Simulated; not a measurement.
# Mn2Fe4O8, PBE +U: a self-consistent calculation at fixed positions

Program: an electronic-structure code (development build), plane waves with its own PAW datasets. The cell matches entry 1010131 of the Crystallography Open Database, at 1.035 times its volume per atom.

## Input

Lengths are in Å, energies in eV and positions fractional. Keys for the starting density, mixing and convergence are left out.

```yaml
crystal:
  lattice:
    - [0.0, 4.30705124, 4.30705124]
    - [4.30705124, 0.0, 4.30705124]
    - [4.30705124, 4.30705124, 0.0]
  atoms:
    - { symbol: Mn, position: [0.0, 0.0, 0.0], spin: 4.5 }
    - { symbol: Mn, position: [0.25, 0.25, 0.25], spin: 4.5 }
    - { symbol: Fe, position: [0.625, 0.625, 0.625], spin: 4.0 }
    - { symbol: Fe, position: [0.125, 0.625, 0.625], spin: 4.0 }
    - { symbol: Fe, position: [0.625, 0.625, 0.125], spin: 4.0 }
    - { symbol: Fe, position: [0.625, 0.125, 0.625], spin: 4.0 }
    - { symbol: O, position: [0.375, 0.375, 0.375], spin: 0.0 }
    - { symbol: O, position: [0.375, 0.875, 0.875], spin: 0.0 }
    - { symbol: O, position: [0.375, 0.375, 0.875], spin: 0.0 }
    - { symbol: O, position: [0.875, 0.375, 0.875], spin: 0.0 }
    - { symbol: O, position: [0.875, 0.375, 0.375], spin: 0.0 }
    - { symbol: O, position: [0.875, 0.875, 0.875], spin: 0.0 }
    - { symbol: O, position: [0.375, 0.875, 0.375], spin: 0.0 }
    - { symbol: O, position: [0.875, 0.875, 0.375], spin: 0.0 }
kpoints:
  mp_grid: { grid: [4, 4, 4], shift: [0.0, 0.0, 0.0] }
magnetization:
  spin_polarized: true
scf:
  occupations: { method: fermi_dirac }
hamiltonian:
  pseudopotentials: { kind: paw }
  xc: pbe
  hubbard:
    projectors: all-electron-ortho-atomic
    sites:
      - { species: Fe, l: d, u_eff: 6.15 }
      - { species: Mn, l: d, u_eff: 1.91 }
basis:
  ecutwfc: 420
```

## Result

- Free energy: -30246.6522 eV per cell, -2160.4752 eV per atom (its zero depends on the PAW datasets)
- Energy extrapolated to zero smearing: -30246.5732 eV per cell
- Valence electrons: 142
- k-points at the start of the run: 36 (the crystal's symmetry wasn't imposed)
- Spin: collinear
- Total spin moment of the cell: about 22.0 μB

Electrons near each atom are the smooth valence density's integral over a sphere (radii in Å: Mn 1.40, Fe 1.40, O 0.95). The spheres may overlap, only waves up to 11 Å⁻¹ are summed, and the values aren't ionic charges. The spin moments are the program's own, from other spheres that don't overlap.

| Atom | Electrons | Spin moment, μB |
|---|---|---|
| Mn 1 | 15.26 | 2.96 |
| Mn 2 | 15.26 | 2.97 |
| Fe 3 | 15.32 | 3.46 |
| Fe 4 | 15.32 | 3.46 |
| Fe 5 | 15.32 | 3.46 |
| Fe 6 | 15.32 | 3.46 |
| O 7 | 5.69 | -0.04 |
| O 8 | 5.69 | -0.04 |
| O 9 | 5.69 | -0.04 |
| O 10 | 5.69 | -0.04 |
| O 11 | 5.69 | -0.04 |
| O 12 | 5.69 | -0.04 |
| O 13 | 5.69 | -0.04 |
| O 14 | 5.69 | -0.04 |

Long-wave Fourier components of the smooth valence density, as its integral over the cell times exp(-iG·r), in electrons:

| h k l | d, Å | Re | Im |
|---|---|---|---|
| 0 0 1 | 4.973 | -6.78 | 6.78 |
| 0 1 0 | 4.973 | -6.78 | 6.78 |
| 1 0 0 | 4.973 | -6.78 | 6.78 |
| 1 1 1 | 4.973 | -6.78 | -6.78 |
| 0 1 -1 | 3.046 | 20.6 | 0.00 |
| 1 0 -1 | 3.046 | 20.6 | 0.00 |
| 1 1 2 | 3.046 | 20.6 | 0.00 |
| 1 2 1 | 3.046 | 20.6 | 0.00 |
| 1 -1 0 | 3.046 | 20.6 | 0.00 |
| 2 1 1 | 3.046 | 20.6 | 0.00 |
| 0 1 2 | 2.597 | 23.9 | 23.9 |
| 0 2 1 | 2.597 | 23.9 | 23.9 |
| 1 0 2 | 2.597 | 23.9 | 23.9 |
| 1 2 2 | 2.597 | 23.9 | -23.9 |

This state isn't known to be the ground state.
